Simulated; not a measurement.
# CuTe, PBE +U: a self-consistent calculation at fixed positions

Program: an electronic-structure code (development build), plane waves with its own PAW datasets. The cell is a known structure type with other elements put in, at an estimated volume. It was generated, and needn't be a real material.

## Input

Lengths are in Å, energies in eV and positions fractional. Keys for the starting density, mixing and convergence are left out.

```yaml
crystal:
  lattice:
    - [0.0, 2.89762724, 2.89762724]
    - [2.89762724, 0.0, 2.89762724]
    - [2.89762724, 2.89762724, 0.0]
  symmetry: { detect: false, time_reversal: true }
  atoms:
    - { symbol: Cu, position: [0.0, 0.0, 0.0], spin: 1.0 }
    - { symbol: Te, position: [0.5, 0.5, 0.5] }
kpoints:
  mp_grid: { grid: [5, 5, 5], shift: [0.0, 0.0, 0.0] }
magnetization:
  spin_polarized: true
scf:
  occupations: { method: fermi_dirac, width: 0.0159 }
  lower_state_search: "off"
hamiltonian:
  pseudopotentials: { kind: paw }
  xc: pbe
  hubbard:
    projectors: all-electron-ortho-atomic
    sites: [{ l: d, u_eff: 2.33, site: 0 }]
basis:
  ecutwfc: 420
```

## Result

- Free energy: -13604.6470 eV per cell, -6802.3235 eV per atom (its zero depends on the PAW datasets)
- Energy extrapolated to zero smearing: -13604.6455 eV per cell
- Valence electrons: 35
- k-points at the start of the run: 63
- Spin: collinear
- Total spin moment of the cell: about -0.1 μB

Electrons near each atom are the smooth valence density's integral over a sphere (radii in Å: Cu 1.40, Te 1.40). The spheres may overlap, only waves up to 11 Å⁻¹ are summed, and the values aren't ionic charges. The spin moments are the program's own, from other spheres that don't overlap.

| Atom | Electrons | Spin moment, μB |
|---|---|---|
| Cu 1 | 18.16 | -0.01 |
| Te 2 | 13.90 | -0.03 |

Eigenvalues of the Hubbard occupation matrices (spin up; spin down):

- Cu 1 3d: 0.95 0.95 1.00 1.00 1.00; 0.96 0.96 1.00 1.00 1.00

Long-wave Fourier components of the smooth valence density, as the integral over the cell of the density times exp(-iG·r), in electrons:

| h k l | d, Å | Re | Im |
|---|---|---|---|
| 0 0 1 | 3.346 | 5.02 | 0.00 |
| 0 1 0 | 3.346 | 5.02 | 0.00 |
| 1 0 0 | 3.346 | 5.02 | 0.00 |
| 1 1 1 | 3.346 | 5.02 | 0.00 |
| 0 1 1 | 2.898 | 23.3 | 0.00 |
| 1 0 1 | 2.898 | 23.3 | 0.00 |
| 1 1 0 | 2.898 | 23.3 | 0.00 |
| 0 1 -1 | 2.049 | 17.8 | 0.00 |
| 1 0 -1 | 2.049 | 17.8 | 0.00 |
| 1 1 2 | 2.049 | 17.8 | 0.00 |
| 1 2 1 | 2.049 | 17.8 | 0.00 |
| 1 -1 0 | 2.049 | 17.8 | 0.00 |
| 2 1 1 | 2.049 | 17.8 | 0.00 |
| 0 1 2 | 1.747 | 5.24 | 0.00 |

This state isn't known to be the ground state.
